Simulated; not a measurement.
# Pd2Sm, r2SCAN: a self-consistent calculation at fixed positions

Program: an electronic-structure code (development build), plane waves with its own PAW datasets. The cell is a known structure type with other elements put in, then strained and with its atoms displaced. It was generated, and needn't be a real material.

## Input

Lengths are in Å, energies in eV and positions fractional. Keys for the starting density, mixing and convergence are left out.

```yaml
crystal:
  lattice:
    - [0.165627, 3.966527, -0.043029]
    - [4.065747, 0.165627, -0.034522]
    - [2.157382, 2.118046, -4.841438]
  atoms:
    - { symbol: Pd, position: [0.690749, 0.232265, 0.535054] }
    - { symbol: Pd, position: [0.258886, 0.800345, 0.473111] }
    - { symbol: Sm, position: [0.975421, 0.087719, 0.963778] }
kpoints:
  mp_grid: { grid: [5, 5, 4], shift: [0.5, 0.0, 0.0] }
magnetization:
  spin_polarized: false
scf:
  occupations: { method: fermi_dirac }
hamiltonian:
  pseudopotentials: { kind: paw }
  xc: r2scan
basis:
  ecutwfc: 500
```

## Result

- Free energy: -22225.6633 eV per cell, -7408.5544 eV per atom (its zero depends on the PAW datasets)
- Energy extrapolated to zero smearing: -22225.5576 eV per cell
- Valence electrons: 52
- k-points at the start of the run: 51
- Spin: not polarised

Electrons near each atom are the smooth valence density's integral over a sphere (radii in Å: Pd 1.40, Sm 1.40). The spheres may overlap, only waves up to 11 Å⁻¹ are summed, and the values aren't ionic charges.

| Atom | Electrons |
|---|---|
| Pd 1 | 17.25 |
| Pd 2 | 17.23 |
| Sm 3 | 13.65 |

Long-wave Fourier components of the smooth valence density, as its integral over the cell times exp(-iG·r), in electrons:

| h k l | d, Å | Re | Im |
|---|---|---|---|
| 0 0 1 | 4.801 | -18.0 | 3.52 |
| 0 1 1 | 3.757 | 9.40 | -3.25 |
| 0 1 0 | 3.715 | 14.5 | -5.98 |
| 1 0 1 | 3.684 | 10.0 | 3.89 |
| 1 0 0 | 3.631 | 4.41 | 0.66 |
| 1 1 1 | 2.955 | -13.9 | -2.13 |
| 1 -1 0 | 2.722 | -14.7 | -0.36 |
| 1 1 2 | 2.548 | 27.4 | 0.46 |
| 0 1 2 | 2.532 | 3.76 | -0.15 |
| 1 0 2 | 2.514 | 9.34 | 4.48 |
| 0 1 -1 | 2.493 | -2.72 | -4.42 |
| 1 1 0 | 2.487 | 24.4 | -1.72 |
| 1 0 -1 | 2.464 | 14.6 | 0.93 |
| 0 0 2 | 2.401 | 23.3 | 2.03 |

This state isn't known to be the ground state.
